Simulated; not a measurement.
# S8CsPt6, r2SCAN: a self-consistent calculation at fixed positions

Program: an electronic-structure code (development build), plane waves with its own PAW datasets. The cell is a known structure type with other elements put in, at an estimated volume. It was generated, and needn't be a real material.

## Input

Lengths are in Å, energies in eV and positions fractional. Keys for the starting density, mixing and convergence are left out.

```yaml
crystal:
  lattice:
    - [4.720116, 2.725156, 3.914442]
    - [-4.720116, 2.725156, 3.914442]
    - [0.0, -5.450322, 3.914442]
  atoms:
    - { symbol: S, position: [0.243, 0.243, 0.243] }
    - { symbol: S, position: [0.757, 0.757, 0.757] }
    - { symbol: S, position: [0.3827, 0.1233, 0.7435] }
    - { symbol: S, position: [0.7435, 0.3827, 0.1233] }
    - { symbol: S, position: [0.1233, 0.7435, 0.3827] }
    - { symbol: S, position: [0.6173, 0.8767, 0.2565] }
    - { symbol: S, position: [0.2565, 0.6173, 0.8767] }
    - { symbol: S, position: [0.8767, 0.2565, 0.6173] }
    - { symbol: Cs, position: [0.0, 0.0, 0.0] }
    - { symbol: Pt, position: [0.228, 0.4144, 0.5627] }
    - { symbol: Pt, position: [0.5627, 0.228, 0.4144] }
    - { symbol: Pt, position: [0.4144, 0.5627, 0.228] }
    - { symbol: Pt, position: [0.772, 0.5856, 0.4373] }
    - { symbol: Pt, position: [0.4373, 0.772, 0.5856] }
    - { symbol: Pt, position: [0.5856, 0.4373, 0.772] }
kpoints:
  mp_grid: { grid: [3, 3, 3], shift: [0.0, 0.0, 0.0] }
magnetization:
  spin_polarized: false
scf:
  occupations: { method: fermi_dirac, width: 0.0128 }
  lower_state_search: "off"
hamiltonian:
  pseudopotentials: { kind: paw }
  xc: r2scan
basis:
  ecutwfc: 500
```

## Result

- Free energy: -88152.5597 eV per cell, -5876.8373 eV per atom (its zero depends on the PAW datasets)
- Energy extrapolated to zero smearing: -88152.5563 eV per cell
- Valence electrons: 165
- k-points at the start of the run: 6
- Spin: not polarised

Electrons near each atom are the smooth valence density's integral over a sphere (radii in Å: S 1.32, Cs 1.40, Pt 1.40). The spheres may overlap, only waves up to 11 Å⁻¹ are summed, and the values aren't ionic charges.

| Atom | Electrons |
|---|---|
| S 1 | 5.37 |
| S 2 | 5.37 |
| S 3 | 5.25 |
| S 4 | 5.25 |
| S 5 | 5.25 |
| S 6 | 5.25 |
| S 7 | 5.25 |
| S 8 | 5.25 |
| Cs 9 | 6.79 |
| Pt 10 | 17.05 |
| Pt 11 | 17.05 |
| Pt 12 | 17.05 |
| Pt 13 | 17.05 |
| Pt 14 | 17.05 |
| Pt 15 | 17.05 |

Long-wave Fourier components of the smooth valence density, as its integral over the cell times exp(-iG·r), in electrons:

| h k l | d, Å | Re | Im |
|---|---|---|---|
| 0 1 0 | 6.710 | -46.1 | 0.00 |
| 1 0 0 | 6.710 | -46.1 | 0.00 |
| 0 0 1 | 6.710 | -46.1 | 0.00 |
| 0 1 1 | 4.769 | 18.1 | 0.00 |
| 1 0 1 | 4.769 | 18.1 | 0.00 |
| 1 1 0 | 4.769 | 18.1 | 0.00 |
| 1 -1 0 | 4.720 | 15.7 | 0.00 |
| 0 1 -1 | 4.720 | 15.7 | 0.00 |
| 1 0 -1 | 4.720 | 15.7 | 0.00 |
| 1 1 1 | 3.914 | 25.6 | 0.00 |
| 1 -1 1 | 3.861 | 9.42 | 0.00 |
| 1 -1 -1 | 3.861 | 9.42 | 0.00 |
| 1 1 -1 | 3.861 | 9.42 | 0.00 |
| 0 2 0 | 3.355 | -2.52 | 0.00 |

This state isn't known to be the ground state.
